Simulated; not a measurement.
# Ru2VGa, a composed functional: a self-consistent calculation at fixed positions

Program: an electronic-structure code (development build), plane waves with its own PAW datasets. The cell is a known structure type with other elements put in, at an estimated volume. It was generated, and needn't be a real material.

## Input

Lengths are in Å, energies in eV and positions fractional. Keys for the starting density, mixing and convergence are left out.

```yaml
crystal:
  lattice:
    - [0.0, 3.022374, 3.022374]
    - [3.022374, 0.0, 3.022374]
    - [3.022374, 3.022374, 0.0]
  atoms:
    - { symbol: Ru, position: [0.25, 0.25, 0.25] }
    - { symbol: Ru, position: [0.75, 0.75, 0.75] }
    - { symbol: V, position: [0.5, 0.5, 0.5] }
    - { symbol: Ga, position: [0.0, 0.0, 0.0] }
kpoints:
  mp_grid: { grid: [5, 5, 5], shift: [0.0, 0.0, 0.0] }
magnetization:
  spin_polarized: false
scf:
  occupations: { method: fermi_dirac }
  lower_state_search: "off"
hamiltonian:
  pseudopotentials: { kind: paw }
  xc:
    exchange: { pbe: { weight: 1.0, kappa: 0.867, mu: 0.2319 } }
    correlation: pbe
basis:
  ecutwfc: 420
```

## Result

- Free energy: -18485.2584 eV per cell, -4621.3146 eV per atom (its zero depends on the PAW datasets)
- Energy extrapolated to zero smearing: -18485.2444 eV per cell
- Valence electrons: 58
- k-points at the start of the run: 10
- Spin: not polarised

Electrons near each atom are the smooth valence density's integral over a sphere (radii in Å: Ru 1.40, V 1.40, Ga 1.40). The spheres may overlap, only waves up to 11 Å⁻¹ are summed, and the values aren't ionic charges.

| Atom | Electrons |
|---|---|
| Ru 1 | 15.36 |
| Ru 2 | 15.36 |
| V 3 | 12.42 |
| Ga 4 | 12.52 |

Long-wave Fourier components of the smooth valence density, as the integral over the cell of the density times exp(-iG·r), in electrons:

| h k l | d, Å | Re | Im |
|---|---|---|---|
| 0 0 1 | 3.490 | 0.63 | 0.00 |
| 0 1 0 | 3.490 | 0.63 | 0.00 |
| 1 0 0 | 3.490 | 0.63 | 0.00 |
| 1 1 1 | 3.490 | 0.63 | 0.00 |
| 0 1 1 | 3.022 | -2.00 | 0.00 |
| 1 0 1 | 3.022 | -2.00 | 0.00 |
| 1 1 0 | 3.022 | -2.00 | 0.00 |
| 0 1 -1 | 2.137 | 26.1 | 0.00 |
| 1 0 -1 | 2.137 | 26.1 | 0.00 |
| 1 1 2 | 2.137 | 26.1 | 0.00 |
| 1 2 1 | 2.137 | 26.1 | 0.00 |
| 1 -1 0 | 2.137 | 26.1 | 0.00 |
| 2 1 1 | 2.137 | 26.1 | 0.00 |
| 0 1 2 | 1.823 | 1.43 | 0.00 |

This state isn't known to be the ground state.
